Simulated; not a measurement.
# SrMnO3, a composed functional: a self-consistent calculation at fixed positions

Program: an electronic-structure code (development build), plane waves with its own PAW datasets. The cell is a known structure type with other elements put in, at an estimated volume. It was generated, and needn't be a real material.

## Input

Lengths are in Å, energies in eV and positions fractional. Keys for the starting density, mixing and convergence are left out.

```yaml
crystal:
  lattice:
    - [3.83223058, 0.0, 0.0]
    - [0.0, 3.83223058, 0.0]
    - [0.0, 0.0, 3.83223058]
  atoms:
    - { symbol: Sr, position: [0.0, 0.0, 0.0] }
    - { symbol: Mn, position: [0.5, 0.5, 0.5], spin: 4.5 }
    - { symbol: O, position: [0.5, 0.0, 0.5] }
    - { symbol: O, position: [0.0, 0.5, 0.5] }
    - { symbol: O, position: [0.5, 0.5, 0.0] }
kpoints:
  mp_grid: { grid: [3, 3, 3], shift: [0, 0, 0] }
magnetization:
  spin_polarized: true
scf:
  occupations: { method: methfessel_paxton, width: 0.1699 }
hamiltonian:
  pseudopotentials: { kind: paw }
  xc:
    exchange: pbe
    correlation: pbe
    exx: { coeff: 0.192, omega: 0.327 }
basis:
  ecutwfc: 420
```

## Result

The hybrid ran on the mesh above. Its free energy and density were then corrected to a 5×5×5 mesh, by adding the change that a PBE run showed between the two meshes.

- Free energy: -9149.6312 eV per cell, -1829.9262 eV per atom (its zero depends on the PAW datasets)
- Valence electrons: 43
- k-points at the start of the run: 4
- Spin: collinear
- Total spin moment of the cell: about 3.1 μB

Electrons near each atom are the smooth valence density's integral over a sphere (radii in Å: Sr 1.40, Mn 1.40, O 0.95). The spheres may overlap, only waves up to 11 Å⁻¹ are summed, and the values aren't ionic charges. The spin moments are the program's own, from other spheres that don't overlap.

| Atom | Electrons | Spin moment, μB |
|---|---|---|
| Sr 1 | 8.06 | 0.00 |
| Mn 2 | 15.56 | 2.43 |
| O 3 | 5.74 | 0.09 |
| O 4 | 5.74 | 0.09 |
| O 5 | 5.74 | 0.09 |

Long-wave Fourier components of the smooth valence density, as its integral over the cell times exp(-iG·r), in electrons:

| h k l | d, Å | Re | Im |
|---|---|---|---|
| 0 0 1 | 3.832 | -10.6 | 0.00 |
| 0 1 0 | 3.832 | -10.6 | 0.00 |
| 1 0 0 | 3.832 | -10.6 | 0.00 |
| 0 1 1 | 2.710 | 9.31 | 0.00 |
| 0 1 -1 | 2.710 | 9.31 | 0.00 |
| 1 0 1 | 2.710 | 9.31 | 0.00 |
| 1 0 -1 | 2.710 | 9.31 | 0.00 |
| 1 1 0 | 2.710 | 9.31 | 0.00 |
| 1 -1 0 | 2.710 | 9.31 | 0.00 |
| 1 1 1 | 2.212 | 5.14 | 0.00 |
| 1 1 -1 | 2.212 | 5.14 | 0.00 |
| 1 -1 1 | 2.212 | 5.14 | 0.00 |
| 1 -1 -1 | 2.212 | 5.14 | 0.00 |
| 0 0 2 | 1.916 | 17.6 | 0.00 |

This state isn't known to be the ground state.
